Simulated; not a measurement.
# Al4Se6, r2SCAN50: a self-consistent calculation at fixed positions

Program: an electronic-structure code (development build), plane waves with its own PAW datasets. The cell is a known structure type with other elements put in, at an estimated volume. It was generated, and needn't be a real material. It carries a charge of -2 e.

## Input

Lengths are in Å, energies in eV and positions fractional. Keys for the starting density, mixing and convergence are left out.

```yaml
crystal:
  lattice:
    - [3.20583, 5.552657, 0.0]
    - [-3.20583, 5.552657, 0.0]
    - [-3.20583, 1.850882, 6.010999]
  atoms:
    - { symbol: Al, position: [0.5, 0.0, 0.5] }
    - { symbol: Al, position: [0.0, 0.0, 0.0] }
    - { symbol: Al, position: [0.3333, 0.3334, 0.9999] }
    - { symbol: Al, position: [0.6667, 0.6666, 0.0001] }
    - { symbol: Se, position: [0.5833, 0.1667, 0.75] }
    - { symbol: Se, position: [0.25, 0.8333, 0.75] }
    - { symbol: Se, position: [0.9167, 0.5, 0.75] }
    - { symbol: Se, position: [0.4167, 0.8333, 0.25] }
    - { symbol: Se, position: [0.75, 0.1667, 0.25] }
    - { symbol: Se, position: [0.0833, 0.5, 0.25] }
kpoints:
  mp_grid: { grid: [2, 2, 2], shift: [0, 0, 0] }
magnetization:
  spin_polarized: false
scf:
  occupations: { method: methfessel_paxton, width: 0.184 }
hamiltonian:
  pseudopotentials: { kind: paw }
  xc: r2scan50
total_charge: -2
basis:
  ecutwfc: 500
```

## Result

The hybrid ran on the mesh above. Its free energy and density were then corrected to a 4×4×3 mesh, by adding the change that an r2SCAN run showed between the two meshes.

- Free energy: -35011.3514 eV per cell, -3501.1351 eV per atom (its zero depends on the PAW datasets)
- Valence electrons: 110
- k-points at the start of the run: 4
- Spin: not polarised

Electrons near each atom are the smooth valence density's integral over a sphere (radii in Å: Al 1.40, Se 1.40). The spheres may overlap, only waves up to 11 Å⁻¹ are summed, and the values aren't ionic charges.

| Atom | Electrons |
|---|---|
| Al 1 | 2.12 |
| Al 2 | 2.07 |
| Al 3 | 2.13 |
| Al 4 | 2.13 |
| Se 5 | 15.30 |
| Se 6 | 15.30 |
| Se 7 | 15.30 |
| Se 8 | 15.30 |
| Se 9 | 15.30 |
| Se 10 | 15.30 |

Long-wave Fourier components of the smooth valence density, as the integral over the cell of the density times exp(-iG·r), in electrons:

| h k l | d, Å | Re | Im |
|---|---|---|---|
| 0 0 1 | 6.011 | 3.82 | 0.00 |
| 1 0 0 | 5.307 | -1.68 | 0.00 |
| 0 1 1 | 5.307 | -1.68 | 0.00 |
| 1 1 0 | 5.307 | -1.68 | 0.00 |
| 1 0 -1 | 4.728 | 1.38 | 0.00 |
| 1 1 1 | 4.728 | 1.38 | 0.00 |
| 0 1 0 | 4.728 | 1.39 | 0.00 |
| 0 1 2 | 3.500 | 0.67 | 0.00 |
| 1 0 1 | 3.500 | 0.67 | 0.00 |
| 1 1 -1 | 3.500 | 0.67 | 0.00 |
| 1 2 1 | 3.206 | -31.9 | 0.00 |
| 2 1 0 | 3.206 | -31.9 | 0.00 |
| 1 -1 -1 | 3.206 | -31.9 | 0.00 |
| 0 1 -1 | 3.025 | -0.38 | 0.00 |

This state isn't known to be the ground state.
